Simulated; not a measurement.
# Cu4Sc4O8, PBE +U: a self-consistent calculation at fixed positions

Program: an electronic-structure code (development build), plane waves with its own PAW datasets. The cell matches entry 4000166 of the Crystallography Open Database, at 0.977 times its volume per atom.

## Input

Lengths are in Å, energies in eV and positions fractional. Keys for the starting density, mixing and convergence are left out.

```yaml
crystal:
  lattice:
    - [1.60519594, 2.78028251, 0.0]
    - [-1.60519594, 2.78028251, 11.33365469]
    - [3.21039188, 0.0, 11.33365469]
  atoms:
    - { symbol: Cu, position: [0.375, 0.2917, 0.9583] }
    - { symbol: Cu, position: [0.875, 0.7917, 0.4583] }
    - { symbol: Cu, position: [0.12495, 0.20835, 0.54165] }
    - { symbol: Cu, position: [0.62495, 0.70835, 0.04165] }
    - { symbol: Sc, position: [0.0, 0.0, 0.0] }
    - { symbol: Sc, position: [0.5, 0.5, 0.5] }
    - { symbol: Sc, position: [0.25, 0.75, 0.75] }
    - { symbol: Sc, position: [0.75, 0.25, 0.25] }
    - { symbol: O, position: [0.45508, 0.21162, 0.87822] }
    - { symbol: O, position: [0.95508, 0.71162, 0.37822] }
    - { symbol: O, position: [0.20503, 0.12827, 0.46157] }
    - { symbol: O, position: [0.70503, 0.62827, 0.96157] }
    - { symbol: O, position: [0.29492, 0.37178, 0.03838] }
    - { symbol: O, position: [0.79492, 0.87178, 0.53838] }
    - { symbol: O, position: [0.04497, 0.28843, 0.62173] }
    - { symbol: O, position: [0.54497, 0.78843, 0.12173] }
kpoints:
  mp_grid: { grid: [6, 4, 4], shift: [0.0, 0.5, 0.5] }
magnetization:
  spin_polarized: false
scf:
  occupations: { method: fermi_dirac }
hamiltonian:
  pseudopotentials: { kind: paw }
  xc: pbe
  hubbard:
    projectors: all-electron-ortho-atomic
    sites:
      - { species: Cu, l: d, u_eff: 1.92 }
      - { species: O, l: p, u_eff: 2.83 }
basis:
  ecutwfc: 420
```

## Result

- Free energy: -39591.7761 eV per cell, -2474.4860 eV per atom (its zero depends on the PAW datasets)
- Energy extrapolated to zero smearing: -39591.7761 eV per cell
- Valence electrons: 168
- k-points at the start of the run: 48
- Spin: not polarised

Electrons near each atom are the smooth valence density's integral over a sphere (radii in Å: Cu 1.40, Sc 1.40, O 0.95). The spheres may overlap, only waves up to 11 Å⁻¹ are summed, and the values aren't ionic charges.

| Atom | Electrons |
|---|---|
| Cu 1 | 19.09 |
| Cu 2 | 19.09 |
| Cu 3 | 19.09 |
| Cu 4 | 19.09 |
| Sc 5 | 9.96 |
| Sc 6 | 9.96 |
| Sc 7 | 9.96 |
| Sc 8 | 9.96 |
| O 9 | 5.83 |
| O 10 | 5.83 |
| O 11 | 5.83 |
| O 12 | 5.83 |
| O 13 | 5.83 |
| O 14 | 5.83 |
| O 15 | 5.83 |
| O 16 | 5.83 |

Eigenvalues of the Hubbard occupation matrices (for one spin):

- Cu 1 3d: 0.86 0.99 0.99 1.00 1.00
- Cu 2 3d: 0.86 0.99 0.99 1.00 1.00
- Cu 3 3d: 0.86 0.99 0.99 1.00 1.00
- Cu 4 3d: 0.86 0.99 0.99 1.00 1.00
- O 9 2p: 0.83 0.87 0.87
- O 10 2p: 0.83 0.87 0.87
- O 11 2p: 0.83 0.87 0.87
- O 12 2p: 0.83 0.87 0.87
- O 13 2p: 0.83 0.87 0.87
- O 14 2p: 0.83 0.87 0.87
- O 15 2p: 0.83 0.87 0.87
- O 16 2p: 0.83 0.87 0.87

Long-wave Fourier components of the smooth valence density, as its integral over the cell times exp(-iG·r), in electrons:

| h k l | d, Å | Re | Im |
|---|---|---|---|
| 0 2 2 | 5.667 | -14.5 | 0.00 |
| 0 4 4 | 2.833 | 58.8 | 0.00 |
| 1 1 0 | 2.780 | -21.9 | 0.00 |
| 0 1 -1 | 2.780 | -21.9 | 0.01 |
| 1 0 1 | 2.780 | -21.9 | -0.01 |
| 1 0 -1 | 2.700 | -63.4 | 0.00 |
| 1 2 1 | 2.700 | 63.4 | 0.00 |
| 0 0 2 | 2.700 | 63.4 | 0.02 |
| 1 -1 0 | 2.700 | 63.4 | 0.02 |
| 0 2 0 | 2.700 | -63.4 | 0.02 |
| 1 1 2 | 2.700 | -63.4 | -0.02 |
| 1 -1 -2 | 2.496 | 40.9 | 0.00 |
| 1 3 2 | 2.496 | 40.9 | 0.00 |
| 1 -2 -1 | 2.496 | 40.9 | 0.00 |

This state isn't known to be the ground state.
